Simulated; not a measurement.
# CaAlPd3, r2SCAN: a self-consistent calculation at fixed positions

Program: an electronic-structure code (development build), plane waves with its own PAW datasets. The cell is a known structure type with other elements put in, at an estimated volume. It was generated, and needn't be a real material.

## Input

Lengths are in Å, energies in eV and positions fractional. Keys for the starting density, mixing and convergence are left out.

```yaml
crystal:
  lattice:
    - [4.016572, 0.0, 0.0]
    - [0.0, 4.016572, 0.0]
    - [0.0, 0.0, 4.016572]
  atoms:
    - { symbol: Ca, position: [0.0, 0.0, 0.0] }
    - { symbol: Al, position: [0.5, 0.5, 0.5] }
    - { symbol: Pd, position: [0.0, 0.5, 0.5] }
    - { symbol: Pd, position: [0.5, 0.0, 0.5] }
    - { symbol: Pd, position: [0.5, 0.5, 0.0] }
kpoints:
  mp_grid: { grid: [5, 5, 5], shift: [0.0, 0.0, 0.0] }
magnetization:
  spin_polarized: false
scf:
  occupations: { method: cold, width: 0.0383 }
  lower_state_search: "off"
hamiltonian:
  pseudopotentials: { kind: paw }
  xc: r2scan
basis:
  ecutwfc: 500
```

## Result

- Free energy: -23314.9565 eV per cell, -4662.9913 eV per atom (its zero depends on the PAW datasets)
- Energy extrapolated to zero smearing: -23314.9562 eV per cell
- Valence electrons: 67
- k-points at the start of the run: 10
- Spin: not polarised

Electrons near each atom are the smooth valence density's integral over a sphere (radii in Å: Ca 1.40, Al 1.40, Pd 1.40). The spheres may overlap, only waves up to 11 Å⁻¹ are summed, and the values aren't ionic charges.

| Atom | Electrons |
|---|---|
| Ca 1 | 8.83 |
| Al 2 | 6.76 |
| Pd 3 | 18.09 |
| Pd 4 | 18.09 |
| Pd 5 | 18.09 |

Long-wave Fourier components of the smooth valence density, as its integral over the cell times exp(-iG·r), in electrons:

| h k l | d, Å | Re | Im |
|---|---|---|---|
| 0 0 1 | 4.017 | -8.31 | 0.00 |
| 0 1 0 | 4.017 | -8.31 | 0.00 |
| 1 0 0 | 4.017 | -8.31 | 0.00 |
| 0 1 1 | 2.840 | -5.37 | 0.00 |
| 0 1 -1 | 2.840 | -5.37 | 0.00 |
| 1 0 1 | 2.840 | -5.37 | 0.00 |
| 1 0 -1 | 2.840 | -5.37 | 0.00 |
| 1 1 0 | 2.840 | -5.37 | 0.00 |
| 1 -1 0 | 2.840 | -5.37 | 0.00 |
| 1 1 1 | 2.319 | 31.4 | 0.00 |
| 1 1 -1 | 2.319 | 31.4 | 0.00 |
| 1 -1 1 | 2.319 | 31.4 | 0.00 |
| 1 -1 -1 | 2.319 | 31.4 | 0.00 |
| 0 0 2 | 2.008 | 25.8 | 0.00 |

This state isn't known to be the ground state.
